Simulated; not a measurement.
# Pb4As2O6Cl4, PBE: a self-consistent calculation at fixed positions

Program: an electronic-structure code (development build), plane waves with its own PAW datasets. The cell is strained, with displaced atoms. It was generated, and needn't be a real material.

## Input

Lengths are in Å, energies in eV and positions fractional. Keys for the starting density, mixing and convergence are left out.

```yaml
crystal:
  lattice:
    - [6.492808, -0.054229, -0.041798]
    - [-0.046741, 5.624114, 0.019683]
    - [-0.173949, 0.034051, 9.312846]
  atoms:
    - { symbol: Pb, position: [0.286905, 0.24969, 0.441098] }
    - { symbol: Pb, position: [0.706517, 0.750612, 0.555573] }
    - { symbol: Pb, position: [0.528595, 0.247653, 0.837433] }
    - { symbol: Pb, position: [0.469471, 0.756806, 0.16307] }
    - { symbol: As, position: [0.772434, 0.248077, 0.309002] }
    - { symbol: As, position: [0.23098, 0.753078, 0.684787] }
    - { symbol: O, position: [0.742331, 0.247098, 0.125401] }
    - { symbol: O, position: [0.259276, 0.745163, 0.88058] }
    - { symbol: O, position: [0.588726, 0.017766, 0.344672] }
    - { symbol: O, position: [0.404336, 0.50959, 0.651994] }
    - { symbol: O, position: [0.40431, 0.991788, 0.651348] }
    - { symbol: O, position: [0.594584, 0.48599, 0.352135] }
    - { symbol: Cl, position: [0.238258, 0.246251, 0.097915] }
    - { symbol: Cl, position: [0.76001, 0.742676, 0.903599] }
    - { symbol: Cl, position: [0.887249, 0.252019, 0.654265] }
    - { symbol: Cl, position: [0.115967, 0.749352, 0.339213] }
kpoints:
  mp_grid: { grid: [3, 3, 2], shift: [0.0, 0.5, 0.5] }
magnetization:
  spin_polarized: false
scf:
  occupations: { method: fermi_dirac }
  lower_state_search: "off"
hamiltonian:
  pseudopotentials: { kind: paw }
  xc: pbe
basis:
  ecutwfc: 420
```

## Result

- Free energy: -65061.8408 eV per cell, -4066.3650 eV per atom (its zero depends on the PAW datasets)
- Energy extrapolated to zero smearing: -65061.6937 eV per cell
- Valence electrons: 150
- k-points at the start of the run: 9
- Spin: not polarised

Electrons near each atom are the smooth valence density's integral over a sphere (radii in Å: Pb 1.40, As 1.40, O 0.95, Cl 1.28). The spheres may overlap, only waves up to 11 Å⁻¹ are summed, and the values aren't ionic charges.

| Atom | Electrons |
|---|---|
| Pb 1 | 11.78 |
| Pb 2 | 11.78 |
| Pb 3 | 11.76 |
| Pb 4 | 11.76 |
| As 5 | 15.27 |
| As 6 | 15.03 |
| O 7 | 5.60 |
| O 8 | 5.50 |
| O 9 | 5.71 |
| O 10 | 5.67 |
| O 11 | 5.71 |
| O 12 | 5.66 |
| Cl 13 | 6.10 |
| Cl 14 | 6.10 |
| Cl 15 | 6.17 |
| Cl 16 | 6.18 |

Long-wave Fourier components of the smooth valence density, as its integral over the cell times exp(-iG·r), in electrons:

| h k l | d, Å | Re | Im |
|---|---|---|---|
| 0 0 1 | 9.311 | -22.8 | -0.83 |
| 1 0 0 | 6.490 | -34.9 | -0.62 |
| 0 1 0 | 5.623 | 0.79 | -0.53 |
| 1 0 -1 | 5.388 | -18.4 | 0.71 |
| 1 0 1 | 5.263 | 16.2 | 0.03 |
| 0 1 1 | 4.828 | -18.3 | -0.67 |
| 0 1 -1 | 4.799 | 18.7 | 0.82 |
| 0 0 2 | 4.656 | -18.3 | -0.57 |
| 1 -1 0 | 4.285 | -16.7 | -0.01 |
| 1 1 0 | 4.216 | 15.3 | -0.80 |
| 1 -1 -1 | 3.925 | -15.9 | -1.00 |
| 1 -1 1 | 3.861 | 3.75 | 0.68 |
| 1 1 -1 | 3.857 | 14.7 | 0.48 |
| 1 0 -2 | 3.829 | 16.4 | -0.11 |

This state isn't known to be the ground state.
